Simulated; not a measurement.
# SmBaSbO6, PBE: a self-consistent calculation at fixed positions

Program: an electronic-structure code (development build), plane waves with its own PAW datasets. The cell is a crystal's, with a point defect. It was generated, and needn't be a real material.

## Input

Lengths are in Å, energies in eV and positions fractional. Keys for the starting density, mixing and convergence are left out.

```yaml
crystal:
  lattice:
    - [-0.010027, 4.370698, 4.367957]
    - [4.346049, 0.018743, 4.339186]
    - [4.371993, 4.367871, -0.0072]
  atoms:
    - { symbol: Sm, position: [0.509604, 0.487983, 0.501578] }
    - { symbol: Ba, position: [0.260219, 0.258556, 0.257443] }
    - { symbol: Sb, position: [0.007998, 0.99944, 0.993235] }
    - { symbol: O, position: [0.754956, 0.234075, 0.236069] }
    - { symbol: O, position: [0.246918, 0.760707, 0.222286] }
    - { symbol: O, position: [0.238449, 0.764524, 0.759102] }
    - { symbol: O, position: [0.76477, 0.232269, 0.776109] }
    - { symbol: O, position: [0.234369, 0.23584, 0.759654] }
    - { symbol: O, position: [0.759621, 0.78175, 0.227373] }
kpoints:
  mp_grid: { grid: [4, 4, 4], shift: [0.5, 0.5, 0.0] }
magnetization:
  spin_polarized: false
scf:
  occupations: { method: fermi_dirac }
  lower_state_search: "off"
hamiltonian:
  pseudopotentials: { kind: paw }
  xc: pbe
total_charge: 2
basis:
  ecutwfc: 420
```

## Result

- Free energy: -24091.7030 eV per cell, -2676.8559 eV per atom (its zero depends on the PAW datasets)
- Energy extrapolated to zero smearing: -24091.3618 eV per cell
- Valence electrons: 75
- k-points at the start of the run: 32
- Spin: not polarised

Electrons near each atom are the smooth valence density's integral over a sphere (radii in Å: Sm 1.40, Ba 1.40, Sb 1.40, O 0.95). The spheres may overlap, only waves up to 11 Å⁻¹ are summed, and the values aren't ionic charges.

| Atom | Electrons |
|---|---|
| Sm 1 | 13.48 |
| Ba 2 | 7.24 |
| Sb 3 | 13.44 |
| O 4 | 5.45 |
| O 5 | 5.45 |
| O 6 | 5.46 |
| O 7 | 5.48 |
| O 8 | 5.48 |
| O 9 | 5.45 |

Long-wave Fourier components of the smooth valence density, as its integral over the cell times exp(-iG·r), in electrons:

| h k l | d, Å | Re | Im |
|---|---|---|---|
| 1 0 0 | 5.051 | 1.17 | -6.13 |
| 0 0 1 | 5.046 | 2.96 | -5.58 |
| 1 1 1 | 5.035 | 4.67 | 6.10 |
| 0 1 0 | 5.007 | 2.82 | -7.16 |
| 0 1 1 | 4.364 | 27.0 | 1.75 |
| 1 0 1 | 4.360 | 27.1 | 1.10 |
| 1 1 0 | 4.357 | 27.1 | 0.83 |
| 1 0 -1 | 3.096 | 12.4 | -1.56 |
| 1 1 2 | 3.090 | 12.8 | -0.50 |
| 2 1 1 | 3.090 | 12.4 | -1.04 |
| 1 -1 0 | 3.079 | 12.3 | -0.67 |
| 0 1 -1 | 3.074 | 12.7 | 0.97 |
| 1 2 1 | 3.071 | 12.6 | 0.09 |
| 0 1 2 | 2.638 | 1.31 | 2.87 |

This state isn't known to be the ground state.
